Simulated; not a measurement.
# Rh6P4H, a composed functional: a self-consistent calculation at fixed positions

Program: an electronic-structure code (development build), plane waves with its own PAW datasets. The cell is a known structure type with other elements put in, at an estimated volume. It was generated, and needn't be a real material.

## Input

Lengths are in Å, energies in eV and positions fractional. Keys for the starting density, mixing and convergence are left out.

```yaml
crystal:
  lattice:
    - [3.476932, 6.022221, 0.0]
    - [-3.476932, 6.022221, 0.0]
    - [0.0, 0.0, 3.481384]
  atoms:
    - { symbol: Rh, position: [0.1925, 0.615, 0.5] }
    - { symbol: Rh, position: [0.615, 0.1925, 0.5] }
    - { symbol: Rh, position: [0.1925, 0.1925, 0.5] }
    - { symbol: Rh, position: [0.5344, 0.9312, 0.0] }
    - { symbol: Rh, position: [0.9312, 0.5344, 0.0] }
    - { symbol: Rh, position: [0.5344, 0.5344, 0.0] }
    - { symbol: P, position: [0.3333, 0.3334, 0.0] }
    - { symbol: H, position: [0.0, 0.0, 0.0] }
    - { symbol: P, position: [0.814, 0.372, 0.5] }
    - { symbol: P, position: [0.372, 0.814, 0.5] }
    - { symbol: P, position: [0.814, 0.814, 0.5] }
kpoints:
  mp_grid: { grid: [3, 3, 5], shift: [0.0, 0.0, 0.0] }
magnetization:
  spin_polarized: false
scf:
  occupations: { method: tetrahedron }
  lower_state_search: "off"
hamiltonian:
  pseudopotentials: { kind: paw }
  xc: { exchange: r2scan, correlation: pbe }
basis:
  ecutwfc: 500
```

## Result

- Free energy: -41546.1774 eV per cell, -3776.9252 eV per atom (its zero depends on the PAW datasets)
- Valence electrons: 123
- k-points at the start of the run: 12
- Spin: not polarised

Electrons near each atom are the smooth valence density's integral over a sphere (radii in Å: Rh 1.40, P 1.39, H 0.66). The spheres may overlap, only waves up to 11 Å⁻¹ are summed, and the values aren't ionic charges.

| Atom | Electrons |
|---|---|
| Rh 1 | 16.67 |
| Rh 2 | 16.67 |
| Rh 3 | 16.67 |
| Rh 4 | 16.69 |
| Rh 5 | 16.69 |
| Rh 6 | 16.69 |
| P 7 | 5.44 |
| H 8 | 0.46 |
| P 9 | 5.18 |
| P 10 | 5.17 |
| P 11 | 5.17 |

Long-wave Fourier components of the smooth valence density, as its integral over the cell times exp(-iG·r), in electrons:

| h k l | d, Å | Re | Im |
|---|---|---|---|
| 0 1 0 | 6.022 | -16.9 | -4.43 |
| 1 0 0 | 6.022 | -16.9 | -4.43 |
| 1 1 0 | 6.022 | -16.9 | 4.43 |
| 0 0 1 | 3.481 | -3.81 | 0.00 |
| 1 -1 0 | 3.477 | -15.2 | 0.00 |
| 1 2 0 | 3.477 | -15.2 | 0.00 |
| 2 1 0 | 3.477 | -15.2 | 0.00 |
| 0 1 1 | 3.014 | -11.2 | 18.7 |
| 0 1 -1 | 3.014 | -11.2 | 18.7 |
| 1 0 1 | 3.014 | -11.2 | 18.7 |
| 1 0 -1 | 3.014 | -11.2 | 18.7 |
| 1 1 1 | 3.014 | -11.2 | -18.7 |
| 1 1 -1 | 3.014 | -11.2 | -18.7 |
| 0 2 0 | 3.011 | 9.02 | -20.0 |

This state isn't known to be the ground state.
